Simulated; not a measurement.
# S2Ta, PBE: a self-consistent calculation at fixed positions

Program: an electronic-structure code (development build), plane waves with its own PAW datasets. The cell matches entry 1538041 of the Crystallography Open Database, at 1.028 times its volume per atom.

## Input

Lengths are in Å, energies in eV and positions fractional. Keys for the starting density, mixing and convergence are left out.

```yaml
crystal:
  lattice:
    - [0.874117, -3.24188, 0.0]
    - [0.874117, -1.503092, -2.872367]
    - [6.448701, 0.0, 0.0]
  atoms:
    - { symbol: S, position: [0.75, 0.75, 0.75] }
    - { symbol: S, position: [0.25, 0.25, 0.25] }
    - { symbol: Ta, position: [0.0, 0.0, 0.0] }
kpoints:
  mp_grid: { grid: [6, 6, 3], shift: [0.5, 0.5, 0.5] }
magnetization:
  spin_polarized: false
scf:
  occupations: { method: fermi_dirac }
  lower_state_search: "off"
hamiltonian:
  pseudopotentials: { kind: paw }
  xc: pbe
basis:
  ecutwfc: 420
```

## Result

- Free energy: -11739.5071 eV per cell, -3913.1690 eV per atom (its zero depends on the PAW datasets)
- Energy extrapolated to zero smearing: -11739.4869 eV per cell
- Valence electrons: 25
- k-points at the start of the run: 33
- Spin: not polarised

Electrons near each atom are the smooth valence density's integral over a sphere (radii in Å: S 1.32, Ta 1.40). The spheres may overlap, only waves up to 11 Å⁻¹ are summed, and the values aren't ionic charges.

| Atom | Electrons |
|---|---|
| S 1 | 5.47 |
| S 2 | 5.47 |
| Ta 3 | 11.29 |

Long-wave Fourier components of the smooth valence density, as its integral over the cell times exp(-iG·r), in electrons:

| h k l | d, Å | Re | Im |
|---|---|---|---|
| 0 0 1 | 6.150 | 10.7 | 0.00 |
| 0 0 2 | 3.075 | 1.21 | 0.00 |
| 0 1 0 | 2.872 | 6.17 | 0.00 |
| 1 0 0 | 2.872 | 6.17 | 0.00 |
| 1 1 1 | 2.872 | 6.17 | 0.00 |
| 0 1 1 | 2.773 | 1.37 | 0.00 |
| 1 0 1 | 2.773 | 1.37 | 0.00 |
| 1 1 0 | 2.773 | 1.37 | 0.00 |
| 1 0 -1 | 2.460 | 8.39 | 0.00 |
| 0 1 -1 | 2.460 | 8.39 | 0.00 |
| 1 1 2 | 2.460 | 8.37 | 0.00 |
| 0 1 2 | 2.284 | 4.30 | 0.00 |
| 1 0 2 | 2.284 | 4.30 | 0.00 |
| 1 1 -1 | 2.284 | 4.30 | 0.00 |

This state isn't known to be the ground state.
